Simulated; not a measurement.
# B2YIr3, PBE +U: a self-consistent calculation at fixed positions

Program: an electronic-structure code (development build), plane waves with its own PAW datasets. The cell matches entry 1510727 of the Crystallography Open Database, at 1.003 times its volume per atom.

## Input

Lengths are in Å, energies in eV and positions fractional. Keys for the starting density, mixing and convergence are left out.

```yaml
crystal:
  lattice:
    - [2.718308, 4.702993, 0.0]
    - [2.718308, -4.702993, 0.0]
    - [0.020567, 0.0, -3.101563]
  atoms:
    - { symbol: B, position: [0.332, 0.668, 0.0] }
    - { symbol: B, position: [0.668, 0.332, 0.0] }
    - { symbol: "Y", position: [0.0, 0.0, 0.0] }
    - { symbol: Ir, position: [0.5, 0.0, 0.5], spin: 1, spin_axis: [1.0, 0.0, 0.0] }
    - { symbol: Ir, position: [0.0, 0.5, 0.5], spin: 1, spin_axis: [-0.5, 0.86602, 0.0] }
    - { symbol: Ir, position: [0.5, 0.5, 0.5], spin: 1, spin_axis: [-0.49999, -0.86603, 0.0] }
kpoints:
  mp_grid: { grid: [4, 4, 6], shift: [0.0, 0.0, 0.0] }
magnetization:
  noncollinear: true
  spin_orbit: false
scf:
  occupations: { method: cold, width: 0.0112 }
hamiltonian:
  pseudopotentials: { kind: paw }
  xc: pbe
  hubbard:
    projectors: all-electron-ortho-atomic
    sites: [{ species: Ir, l: d, u_eff: 0.51 }]
basis:
  ecutwfc: 420
```

## Result

- Free energy: -39969.1673 eV per cell, -6661.5279 eV per atom (its zero depends on the PAW datasets)
- Energy extrapolated to zero smearing: -39969.1673 eV per cell
- Valence electrons: 68
- k-points at the start of the run: 52
- Spin: spinor wavefunctions
- Total spin moment of the cell: about (-0.1, -0.2, 0.0) μB

Electrons near each atom are the smooth valence density's integral over a sphere (radii in Å: B 1.15, Y 1.40, Ir 1.40). The spheres may overlap, only waves up to 11 Å⁻¹ are summed, and the values aren't ionic charges. The spin moments are the program's own, under a smooth weight round each atom that overlaps its neighbours', so an atom can show some of a neighbour's spin and they needn't add up to the total.

| Atom | Electrons | Spin moment (x, y, z), μB |
|---|---|---|
| B 1 | 3.22 | -0.01, -0.01, 0.00 |
| B 2 | 3.22 | -0.01, -0.01, 0.00 |
| Y 3 | 8.95 | 0.00, 0.00, 0.00 |
| Ir 4 | 16.39 | -0.03, -0.05, 0.00 |
| Ir 5 | 16.39 | -0.03, -0.05, 0.00 |
| Ir 6 | 16.37 | -0.04, -0.06, 0.00 |

Eigenvalues of the Hubbard occupation matrices (spin and orbital together):

- Ir 4 5d: 0.69 0.73 0.73 0.73 0.74 0.74 0.83 0.85 0.90 0.91
- Ir 5 5d: 0.69 0.73 0.73 0.73 0.74 0.74 0.83 0.85 0.90 0.91
- Ir 6 5d: 0.69 0.73 0.73 0.73 0.74 0.74 0.83 0.85 0.90 0.91

Long-wave Fourier components of the smooth valence density, as its integral over the cell times exp(-iG·r), in electrons:

| h k l | d, Å | Re | Im |
|---|---|---|---|
| 0 1 0 | 4.707 | -7.84 | 0.00 |
| 1 0 0 | 4.707 | -7.84 | 0.00 |
| 1 -1 0 | 4.703 | -7.94 | 0.00 |
| 0 0 1 | 3.102 | -22.5 | 0.00 |
| 1 1 0 | 2.718 | -2.28 | 0.00 |
| 1 -2 0 | 2.716 | -2.27 | 0.00 |
| 2 -1 0 | 2.716 | -2.27 | 0.00 |
| 0 1 1 | 2.597 | 11.8 | 0.00 |
| 1 0 1 | 2.597 | 11.8 | 0.00 |
| 1 -1 1 | 2.589 | 11.7 | 0.00 |
| 1 -1 -1 | 2.589 | 11.7 | 0.00 |
| 0 1 -1 | 2.583 | 11.7 | 0.00 |
| 1 0 -1 | 2.583 | 11.7 | 0.00 |
| 0 2 0 | 2.353 | 25.0 | 0.00 |

This state isn't known to be the ground state.
